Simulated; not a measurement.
# Se8Tl4Au2P2, r2SCAN: a self-consistent calculation at fixed positions

Program: an electronic-structure code (development build), plane waves with its own PAW datasets. The cell is a known structure type with other elements put in, then strained and with its atoms displaced. It was generated, and needn't be a real material.

## Input

Lengths are in Å, energies in eV and positions fractional. Keys for the starting density, mixing and convergence are left out.

```yaml
crystal:
  lattice:
    - [6.49532, 0.07507, 0.045927]
    - [0.07751, 6.844089, -0.055622]
    - [-0.553902, -0.083656, 9.194366]
  atoms:
    - { symbol: Se, position: [0.871109, 0.471319, 0.224221] }
    - { symbol: Se, position: [0.131424, 0.992503, 0.782289] }
    - { symbol: Se, position: [0.092607, 0.502602, 0.791228] }
    - { symbol: Se, position: [0.883077, 0.004929, 0.245054] }
    - { symbol: Tl, position: [0.430208, 0.280575, 0.149268] }
    - { symbol: Tl, position: [0.584923, 0.768882, 0.843861] }
    - { symbol: Se, position: [0.278609, 0.286541, 0.494171] }
    - { symbol: Se, position: [0.702211, 0.750853, 0.490152] }
    - { symbol: Au, position: [0.984634, 0.50253, 0.996456] }
    - { symbol: Au, position: [0.982316, 0.001477, 0.024821] }
    - { symbol: P, position: [0.321259, 0.247777, 0.728791] }
    - { symbol: P, position: [0.737756, 0.739206, 0.257866] }
    - { symbol: Tl, position: [0.794063, 0.282522, 0.563387] }
    - { symbol: Tl, position: [0.208263, 0.750422, 0.483419] }
    - { symbol: Se, position: [0.570114, 0.217594, 0.841427] }
    - { symbol: Se, position: [0.423367, 0.733251, 0.146496] }
kpoints:
  mp_grid: { grid: [3, 3, 2], shift: [0.0, 0.0, 0.5] }
magnetization:
  spin_polarized: false
scf:
  occupations: { method: fermi_dirac, width: 0.0385 }
  lower_state_search: "off"
hamiltonian:
  pseudopotentials: { kind: paw }
  xc: r2scan
basis:
  ecutwfc: 500
```

## Result

- Free energy: -117505.3516 eV per cell, -7344.0845 eV per atom (its zero depends on the PAW datasets)
- Energy extrapolated to zero smearing: -117505.3516 eV per cell
- Valence electrons: 228
- k-points at the start of the run: 9
- Spin: not polarised

Electrons near each atom are the smooth valence density's integral over a sphere (radii in Å: Se 1.40, Tl 1.40, Au 1.40, P 1.39). The spheres may overlap, only waves up to 11 Å⁻¹ are summed, and the values aren't ionic charges.

| Atom | Electrons |
|---|---|
| Se 1 | 15.58 |
| Se 2 | 15.19 |
| Se 3 | 15.74 |
| Se 4 | 15.66 |
| Tl 5 | 11.18 |
| Tl 6 | 11.18 |
| Se 7 | 15.12 |
| Se 8 | 15.17 |
| Au 9 | 18.40 |
| Au 10 | 18.11 |
| P 11 | 5.63 |
| P 12 | 5.59 |
| Tl 13 | 11.19 |
| Tl 14 | 11.18 |
| Se 15 | 15.53 |
| Se 16 | 15.07 |

Long-wave Fourier components of the smooth valence density, as its integral over the cell times exp(-iG·r), in electrons:

| h k l | d, Å | Re | Im |
|---|---|---|---|
| 0 0 1 | 9.197 | 22.5 | -0.16 |
| 0 1 0 | 6.842 | -4.86 | -0.97 |
| 1 0 0 | 6.485 | 27.9 | 5.35 |
| 0 1 -1 | 5.534 | -12.1 | -3.09 |
| 0 1 1 | 5.446 | 17.0 | 2.17 |
| 1 0 -1 | 5.437 | -5.69 | 4.16 |
| 1 0 1 | 5.173 | 36.0 | 0.24 |
| 1 1 0 | 4.759 | -9.53 | -0.28 |
| 1 -1 0 | 4.656 | 5.78 | 2.72 |
| 0 0 2 | 4.599 | 1.24 | -0.96 |
| 1 1 -1 | 4.316 | 14.0 | 9.45 |
| 1 -1 -1 | 4.199 | -24.3 | 10.5 |
| 1 1 1 | 4.143 | 2.31 | -8.67 |
| 1 -1 1 | 4.110 | -2.10 | -13.7 |

This state isn't known to be the ground state.
